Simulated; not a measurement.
# Ag2Sc2O4Ge2Zr2Se2, r2SCAN: a self-consistent calculation at fixed positions

Program: an electronic-structure code (development build), plane waves with its own PAW datasets. The cell is a stack of two films. It was generated, and needn't be a real material.

## Input

Lengths are in Å, energies in eV and positions fractional. Keys for the starting density, mixing and convergence are left out.

```yaml
crystal:
  lattice:
    - [3.374059, 0.007618, 0.023705]
    - [-0.022693, -10.098699, 0.005562]
    - [0.050162, -0.003951, 7.201545]
  atoms:
    - { symbol: Ag, position: [0.532499, 0.014781, 0.3512] }
    - { symbol: Ag, position: [0.529998, 0.528115, 0.07922] }
    - { symbol: Sc, position: [0.042829, 0.768094, 0.213249] }
    - { symbol: Sc, position: [0.037531, 0.268392, 0.201574] }
    - { symbol: O, position: [0.542572, 0.852571, 0.351101] }
    - { symbol: O, position: [0.514004, 0.345164, 0.073045] }
    - { symbol: O, position: [0.498389, 0.189236, 0.361632] }
    - { symbol: O, position: [0.516839, 0.687897, 0.063045] }
    - { symbol: Ge, position: [0.884038, 0.018531, 0.60073] }
    - { symbol: Ge, position: [0.378174, 0.025259, 0.811955] }
    - { symbol: Zr, position: [0.803972, 0.295735, 0.80627] }
    - { symbol: Zr, position: [0.342284, 0.766206, 0.598761] }
    - { symbol: Se, position: [0.836223, 0.648398, 0.813839] }
    - { symbol: Se, position: [0.332366, 0.413786, 0.599073] }
kpoints:
  mp_grid: { grid: [5, 2, 3], shift: [0.5, 0.0, 0.0] }
magnetization:
  spin_polarized: false
scf:
  occupations: { method: fermi_dirac }
  lower_state_search: "off"
hamiltonian:
  pseudopotentials: { kind: paw }
  xc: r2scan
basis:
  ecutwfc: 500
```

## Result

- Free energy: -49711.7834 eV per cell, -3550.8417 eV per atom (its zero depends on the PAW datasets)
- Energy extrapolated to zero smearing: -49711.6762 eV per cell
- Valence electrons: 168
- k-points at the start of the run: 16
- Spin: not polarised

Electrons near each atom are the smooth valence density's integral over a sphere (radii in Å: Ag 1.40, Sc 1.40, O 0.95, Ge 1.40, Zr 1.40, Se 1.40). The spheres may overlap, only waves up to 11 Å⁻¹ are summed, and the values aren't ionic charges.

| Atom | Electrons |
|---|---|
| Ag 1 | 19.89 |
| Ag 2 | 19.61 |
| Sc 3 | 9.74 |
| Sc 4 | 9.75 |
| O 5 | 6.13 |
| O 6 | 5.89 |
| O 7 | 5.83 |
| O 8 | 6.09 |
| Ge 9 | 13.63 |
| Ge 10 | 13.14 |
| Zr 11 | 10.08 |
| Zr 12 | 10.18 |
| Se 13 | 15.33 |
| Se 14 | 15.16 |

Long-wave Fourier components of the smooth valence density, as its integral over the cell times exp(-iG·r), in electrons:

| h k l | d, Å | Re | Im |
|---|---|---|---|
| 0 1 0 | 10.099 | 2.62 | 2.49 |
| 0 0 1 | 7.201 | -3.35 | 3.01 |
| 0 1 1 | 5.866 | -33.6 | -1.66 |
| 0 1 -1 | 5.860 | -32.3 | 10.0 |
| 0 2 0 | 5.049 | 12.2 | -2.95 |
| 0 2 1 | 4.136 | -4.17 | -6.71 |
| 0 2 -1 | 4.132 | -14.4 | -22.9 |
| 0 0 2 | 3.600 | -16.8 | -11.2 |
| 0 1 2 | 3.393 | -15.1 | 33.1 |
| 0 1 -2 | 3.390 | -17.2 | -31.5 |
| 1 0 0 | 3.374 | -33.4 | 4.17 |
| 0 3 0 | 3.366 | 35.0 | -14.2 |
| 1 -1 0 | 3.204 | 4.03 | -1.06 |
| 1 1 0 | 3.196 | -3.01 | 2.63 |

This state isn't known to be the ground state.
